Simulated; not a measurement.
# Rb4O8Li2V2, a composed functional: a self-consistent calculation at fixed positions

Program: an electronic-structure code (development build), plane waves with its own PAW datasets. The cell is a known structure type with other elements put in, at an estimated volume. It was generated, and needn't be a real material.

## Input

Lengths are in Å, energies in eV and positions fractional. Keys for the starting density, mixing and convergence are left out.

```yaml
crystal:
  lattice:
    - [6.002042, 0.0, 0.0]
    - [3.001021, -6.009907, 0.0]
    - [0.0, 0.0, -8.01747]
  atoms:
    - { symbol: Rb, position: [0.3936, 0.2128, 0.0489] }
    - { symbol: Rb, position: [0.6064, 0.7872, 0.5489] }
    - { symbol: O, position: [0.3626, 0.2748, 0.4132] }
    - { symbol: O, position: [0.6374, 0.7252, 0.9132] }
    - { symbol: O, position: [0.1024, 0.323, 0.7118] }
    - { symbol: O, position: [0.8976, 0.677, 0.2118] }
    - { symbol: O, position: [0.5746, 0.323, 0.7118] }
    - { symbol: O, position: [0.4254, 0.677, 0.2118] }
    - { symbol: Li, position: [0.8011, 0.3978, 0.8191] }
    - { symbol: Li, position: [0.1989, 0.6022, 0.3191] }
    - { symbol: Rb, position: [0.9317, 0.1366, 0.4074] }
    - { symbol: Rb, position: [0.0683, 0.8634, 0.9074] }
    - { symbol: O, position: [0.1617, 0.6766, 0.5609] }
    - { symbol: O, position: [0.8383, 0.3234, 0.0609] }
    - { symbol: V, position: [0.302, 0.396, 0.6059] }
    - { symbol: V, position: [0.698, 0.604, 0.1059] }
kpoints:
  mp_grid: { grid: [4, 3, 3], shift: [0.5, 0.0, 0.5] }
magnetization:
  spin_polarized: false
scf:
  occupations: { method: fermi_dirac }
  lower_state_search: "off"
hamiltonian:
  pseudopotentials: { kind: paw }
  xc: { exchange: { rpw86: 0.74, b88: 0.26 }, correlation: pbe }
basis:
  ecutwfc: 420
```

## Result

- Free energy: -24056.1093 eV per cell, -1503.5068 eV per atom (its zero depends on the PAW datasets)
- Energy extrapolated to zero smearing: -24056.1093 eV per cell
- Valence electrons: 116
- k-points at the start of the run: 12
- Spin: not polarised

Electrons near each atom are the smooth valence density's integral over a sphere (radii in Å: Rb 1.40, O 0.95, Li 1.40, V 1.40). The spheres may overlap, only waves up to 11 Å⁻¹ are summed, and the values aren't ionic charges.

| Atom | Electrons |
|---|---|
| Rb 1 | 7.45 |
| Rb 2 | 7.45 |
| O 3 | 5.70 |
| O 4 | 5.70 |
| O 5 | 5.71 |
| O 6 | 5.71 |
| O 7 | 5.71 |
| O 8 | 5.71 |
| Li 9 | 3.85 |
| Li 10 | 3.85 |
| Rb 11 | 7.45 |
| Rb 12 | 7.45 |
| O 13 | 5.70 |
| O 14 | 5.70 |
| V 15 | 14.88 |
| V 16 | 14.88 |

Long-wave Fourier components of the smooth valence density, as its integral over the cell times exp(-iG·r), in electrons:

| h k l | d, Å | Re | Im |
|---|---|---|---|
| 0 1 0 | 6.010 | -26.3 | 0.00 |
| 1 0 0 | 5.370 | -6.19 | 0.00 |
| 1 1 0 | 5.370 | -6.19 | 0.00 |
| 0 1 1 | 4.809 | 11.3 | 9.90 |
| 0 1 -1 | 4.809 | -11.3 | 9.90 |
| 1 0 1 | 4.462 | 9.15 | 21.6 |
| 1 0 -1 | 4.462 | -9.15 | 21.6 |
| 1 1 1 | 4.462 | -9.15 | -21.6 |
| 1 1 -1 | 4.462 | 9.15 | -21.6 |
| 0 0 2 | 4.009 | 9.13 | -19.3 |
| 0 1 2 | 3.335 | 6.85 | 21.1 |
| 0 1 -2 | 3.335 | 6.85 | -21.1 |
| 1 2 0 | 3.332 | 18.1 | 0.00 |
| 1 -1 0 | 3.332 | 18.1 | 0.00 |

This state isn't known to be the ground state.
